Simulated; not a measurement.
# H4Mg2, PBE: a self-consistent calculation at fixed positions

Program: an electronic-structure code (development build), plane waves with its own PAW datasets. The cell is a slab in vacuum. It was generated, and needn't be a real material.

## Input

Lengths are in Å, energies in eV and positions fractional. Keys for the starting density, mixing and convergence are left out.

```yaml
crystal:
  lattice:
    - [2.953378, 0.0, 0.0]
    - [-0.10903, -6.503762, 0.0]
    - [0.0, 0.0, 19.34515742]
  atoms:
    - { symbol: H, position: [0.977595, 0.54765, 0.50977517] }
    - { symbol: H, position: [0.454089, 0.241166, 0.56061355] }
    - { symbol: H, position: [0.014672, 0.938214, 0.50145695] }
    - { symbol: H, position: [0.480226, 0.259637, 0.43938645] }
    - { symbol: Mg, position: [0.961589, 0.246483, 0.50279354] }
    - { symbol: Mg, position: [0.466033, 0.747478, 0.50826473] }
kpoints:
  mp_grid: { grid: [6, 3, 1], shift: [0.0, 0.0, 0.0] }
magnetization:
  spin_polarized: false
scf:
  occupations: { method: fermi_dirac, width: 0.0177 }
  lower_state_search: "off"
hamiltonian:
  pseudopotentials: { kind: paw }
  xc: pbe
efield:
  axis: 3
  dipole_correction: true
basis:
  ecutwfc: 420
```

## Result

- Free energy: -3910.4188 eV per cell, -651.7365 eV per atom (its zero depends on the PAW datasets)
- Energy extrapolated to zero smearing: -3910.4188 eV per cell
- Valence electrons: 24
- k-points at the start of the run: 10
- Spin: not polarised

Electrons near each atom are the smooth valence density's integral over a sphere (radii in Å: H 0.66, Mg 1.40). The spheres may overlap, only waves up to 11 Å⁻¹ are summed, and the values aren't ionic charges.

| Atom | Electrons |
|---|---|
| H 1 | 0.68 |
| H 2 | 0.68 |
| H 3 | 0.69 |
| H 4 | 0.66 |
| Mg 5 | 9.15 |
| Mg 6 | 8.87 |

Long-wave Fourier components of the smooth valence density, as its integral over the cell times exp(-iG·r), in electrons:

| h k l | d, Å | Re | Im |
|---|---|---|---|
| 0 0 1 | 19.345 | -23.5 | 0.74 |
| 0 0 2 | 9.673 | 22.3 | -1.43 |
| 0 1 0 | 6.504 | 0.02 | -1.77 |
| 0 0 3 | 6.448 | -20.5 | 2.06 |
| 0 1 1 | 6.165 | -0.33 | 1.55 |
| 0 1 -1 | 6.165 | 0.29 | 1.57 |
| 0 1 2 | 5.397 | 0.63 | -0.98 |
| 0 1 -2 | 5.397 | -0.58 | -1.02 |
| 0 0 4 | 4.836 | 18.5 | -2.59 |
| 0 1 3 | 4.579 | -0.92 | 0.20 |
| 0 1 -3 | 4.579 | 0.85 | 0.30 |
| 0 1 4 | 3.881 | 1.19 | 0.58 |
| 0 1 -4 | 3.881 | -1.10 | 0.41 |
| 0 0 5 | 3.869 | -16.6 | 3.04 |

This state isn't known to be the ground state.
